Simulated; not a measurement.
# C6H6, PBE: a self-consistent calculation at fixed positions

Program: an electronic-structure code (development build), plane waves with its own PAW datasets. The system is an isolated atom, molecule or cluster in a periodic box.

## Input

Lengths are in Å, energies in eV and positions fractional. Keys for the starting density, mixing and convergence are left out.

```yaml
crystal:
  lattice:
    - [12.920482, 0.0, 0.0]
    - [0.0, 9.164462, 0.0]
    - [0.0, 0.0, 12.448543]
  atoms:
    - { symbol: C, position: [0.60524076, 0.517084537, 0.513856414] }
    - { symbol: C, position: [0.54014639, 0.53404665, 0.600605484] }
    - { symbol: C, position: [0.433222783, 0.520960837, 0.589922786] }
    - { symbol: C, position: [0.392513752, 0.484434901, 0.487190027] }
    - { symbol: C, position: [0.461028952, 0.461610365, 0.400229991] }
    - { symbol: C, position: [0.564005592, 0.475867338, 0.410463173] }
    - { symbol: H, position: [0.690814356, 0.525320954, 0.520832201] }
    - { symbol: H, position: [0.571185335, 0.564095807, 0.679092765] }
    - { symbol: H, position: [0.383052218, 0.537271262, 0.652572055] }
    - { symbol: H, position: [0.309185644, 0.470220714, 0.472893242] }
    - { symbol: H, position: [0.428037672, 0.435904193, 0.320907235] }
    - { symbol: H, position: [0.616396712, 0.466246643, 0.344788952] }
kpoints:
  mp_grid: { grid: [1, 1, 1], shift: [0.0, 0.0, 0.0] }
magnetization:
  spin_polarized: false
scf:
  occupations: { method: fixed }
  lower_state_search: "off"
hamiltonian:
  pseudopotentials: { kind: paw }
  xc: pbe
basis:
  ecutwfc: 420
```

## Result

- Free energy: -1600.9851 eV per cell, -133.4154 eV per atom (its zero depends on the PAW datasets)
- Valence electrons: 30
- k-points at the start of the run: 1
- Spin: not polarised

Electrons near each atom are the smooth valence density's integral over a sphere (radii in Å: C 1.06, H 0.66). The spheres may overlap, only waves up to 11 Å⁻¹ are summed, and the values aren't ionic charges.

| Atom | Electrons |
|---|---|
| C 1 | 4.61 |
| C 2 | 4.72 |
| C 3 | 4.71 |
| C 4 | 4.59 |
| C 5 | 4.74 |
| C 6 | 4.73 |
| H 7 | 0.85 |
| H 8 | 0.87 |
| H 9 | 0.96 |
| H 10 | 0.86 |
| H 11 | 0.86 |
| H 12 | 0.90 |

Long-wave Fourier components of the smooth valence density, as its integral over the cell times exp(-iG·r), in electrons:

| h k l | d, Å | Re | Im |
|---|---|---|---|
| 1 0 0 | 12.921 | -24.7 | -0.08 |
| 0 0 1 | 12.448 | -24.5 | 0.01 |
| 0 1 0 | 9.165 | -27.7 | -0.15 |
| 1 0 1 | 8.965 | 20.1 | 0.08 |
| 1 0 -1 | 8.965 | 19.8 | 0.08 |
| 1 1 0 | 7.475 | 22.0 | 0.21 |
| 1 -1 0 | 7.475 | 23.5 | -0.06 |
| 0 1 1 | 7.380 | 20.1 | 0.10 |
| 0 1 -1 | 7.380 | 25.2 | 0.14 |
| 2 0 0 | 6.460 | 12.8 | 0.07 |
| 1 1 1 | 6.408 | -15.7 | -0.14 |
| 1 1 -1 | 6.408 | -19.8 | -0.21 |
| 1 -1 1 | 6.408 | -21.5 | 0.04 |
| 1 -1 -1 | 6.408 | -16.7 | 0.03 |

This state isn't known to be the ground state.
